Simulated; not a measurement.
# Rb2, r2SCAN: a self-consistent calculation at fixed positions

Program: an electronic-structure code (development build), plane waves with its own PAW datasets. The system is an isolated atom, molecule or cluster in a periodic box.

## Input

Lengths are in Å, energies in eV and positions fractional. Keys for the starting density, mixing and convergence are left out.

```yaml
crystal:
  lattice:
    - [8.470376, 0.0, 0.0]
    - [0.0, 10.134968, 0.0]
    - [0.0, 0.0, 12.51225]
  atoms:
    - { symbol: Rb, position: [0.555568562, 0.406174655, 0.323798232], spin: 0.5 }
    - { symbol: Rb, position: [0.444431438, 0.593825345, 0.676201768], spin: 0.5 }
kpoints:
  mp_grid: { grid: [1, 1, 1], shift: [0.0, 0.0, 0.0] }
magnetization:
  spin_polarized: true
scf:
  occupations: { method: fermi_dirac }
hamiltonian:
  pseudopotentials: { kind: paw }
  xc: r2scan
basis:
  ecutwfc: 500
total_charge: 1
```

## Result

- Free energy: -6553.6465 eV per cell, -3276.8233 eV per atom (its zero depends on the PAW datasets)
- Energy extrapolated to zero smearing: -6553.6422 eV per cell
- Valence electrons: 17
- k-points at the start of the run: 1
- Spin: collinear
- Total spin moment of the cell: about 1.0 μB

Electrons near each atom are the smooth valence density's integral over a sphere (radii in Å: Rb 1.40). The spheres may overlap, only waves up to 11 Å⁻¹ are summed, and the values aren't ionic charges. The spin moments are the program's own, from other spheres that don't overlap.

| Atom | Electrons | Spin moment, μB |
|---|---|---|
| Rb 1 | 7.42 | 0.17 |
| Rb 2 | 7.42 | 0.17 |

Long-wave Fourier components of the smooth valence density, as its integral over the cell times exp(-iG·r), in electrons:

| h k l | d, Å | Re | Im |
|---|---|---|---|
| 0 0 1 | 12.512 | -7.53 | 0.00 |
| 0 1 0 | 10.135 | -13.2 | 0.00 |
| 1 0 0 | 8.470 | -14.3 | 0.00 |
| 0 1 1 | 7.875 | -1.48 | 0.00 |
| 0 1 -1 | 7.875 | 13.1 | 0.00 |
| 1 0 1 | 7.014 | 10.7 | 0.00 |
| 1 0 -1 | 7.014 | 1.90 | 0.00 |
| 1 1 0 | 6.499 | 13.9 | 0.00 |
| 1 -1 0 | 6.499 | 8.53 | 0.00 |
| 0 0 2 | 6.256 | -8.05 | 0.00 |
| 1 1 1 | 5.768 | -3.16 | 0.00 |
| 1 1 -1 | 5.768 | -8.92 | 0.00 |
| 1 -1 1 | 5.768 | -13.5 | 0.00 |
| 1 -1 -1 | 5.768 | 5.98 | 0.00 |

This state isn't known to be the ground state.
